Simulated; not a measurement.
# Ta2O5, PBE with spin-orbit coupling: a self-consistent calculation at fixed positions

Program: an electronic-structure code (development build), plane waves with its own PAW datasets. The cell is strained, with displaced atoms. It was generated, and needn't be a real material.

## Input

Lengths are in Å, energies in eV and positions fractional. Keys for the starting density, mixing and convergence are left out.

```yaml
crystal:
  lattice:
    - [2.56360971, 2.34567065, 0.00304311]
    - [2.62077893, -2.40924039, 0.01578851]
    - [1.79390041, -0.00716014, -5.4855407]
  atoms:
    - { symbol: Ta, position: [0.2053731, 0.21528799, 0.72811078] }
    - { symbol: Ta, position: [0.78282529, 0.78660159, 0.27069747] }
    - { symbol: O, position: [0.34741876, 0.02315535, 0.06855664] }
    - { symbol: O, position: [0.9799646, 0.63440076, 0.94293517] }
    - { symbol: O, position: [0.78163693, 0.42212927, 0.6800226] }
    - { symbol: O, position: [0.58544627, 0.229398, 0.32057406] }
    - { symbol: O, position: [0.20036424, 0.78265622, 0.5109081] }
kpoints:
  mp_grid: { grid: [5, 5, 4], shift: [0.5, 0.5, 0.0] }
magnetization:
  noncollinear: true
  spin_orbit: true
scf:
  occupations: { method: fermi_dirac, width: 0.088 }
hamiltonian:
  pseudopotentials: { kind: paw_fr }
  xc: pbe
basis:
  ecutwfc: 420
```

## Result

- Free energy: -22746.4162 eV per cell, -3249.4880 eV per atom (its zero depends on the PAW datasets)
- Energy extrapolated to zero smearing: -22746.4136 eV per cell
- Valence electrons: 56
- k-points at the start of the run: 51
- Spin: spinor wavefunctions, with every site's spin moment under 0.01 μB

Electrons near each atom are the smooth valence density's integral over a sphere (radii in Å: Ta 1.40, O 0.95). The spheres may overlap, only waves up to 11 Å⁻¹ are summed, and the values aren't ionic charges.

| Atom | Electrons |
|---|---|
| Ta 1 | 12.28 |
| Ta 2 | 12.03 |
| O 3 | 5.77 |
| O 4 | 5.76 |
| O 5 | 6.08 |
| O 6 | 5.98 |
| O 7 | 5.85 |

Long-wave Fourier components of the smooth valence density, as its integral over the cell times exp(-iG·r), in electrons:

| h k l | d, Å | Re | Im |
|---|---|---|---|
| 0 0 1 | 5.492 | -2.59 | 0.00 |
| 0 1 0 | 3.466 | 2.22 | 0.58 |
| 1 0 0 | 3.381 | 3.78 | -0.66 |
| 0 1 1 | 3.260 | 10.9 | -6.27 |
| 1 0 1 | 3.202 | 11.1 | 6.37 |
| 0 0 2 | 2.746 | -6.34 | -1.08 |
| 0 1 -1 | 2.685 | -6.10 | 7.58 |
| 1 0 -1 | 2.638 | -6.36 | -8.17 |
| 1 1 1 | 2.563 | 0.05 | -0.37 |
| 1 1 0 | 2.466 | -7.94 | -0.31 |
| 0 1 2 | 2.416 | -1.82 | 7.59 |
| 1 0 2 | 2.398 | -2.52 | -8.37 |
| 1 -1 0 | 2.377 | -2.30 | -13.7 |
| 1 1 2 | 2.202 | -3.76 | 0.73 |

This state isn't known to be the ground state.
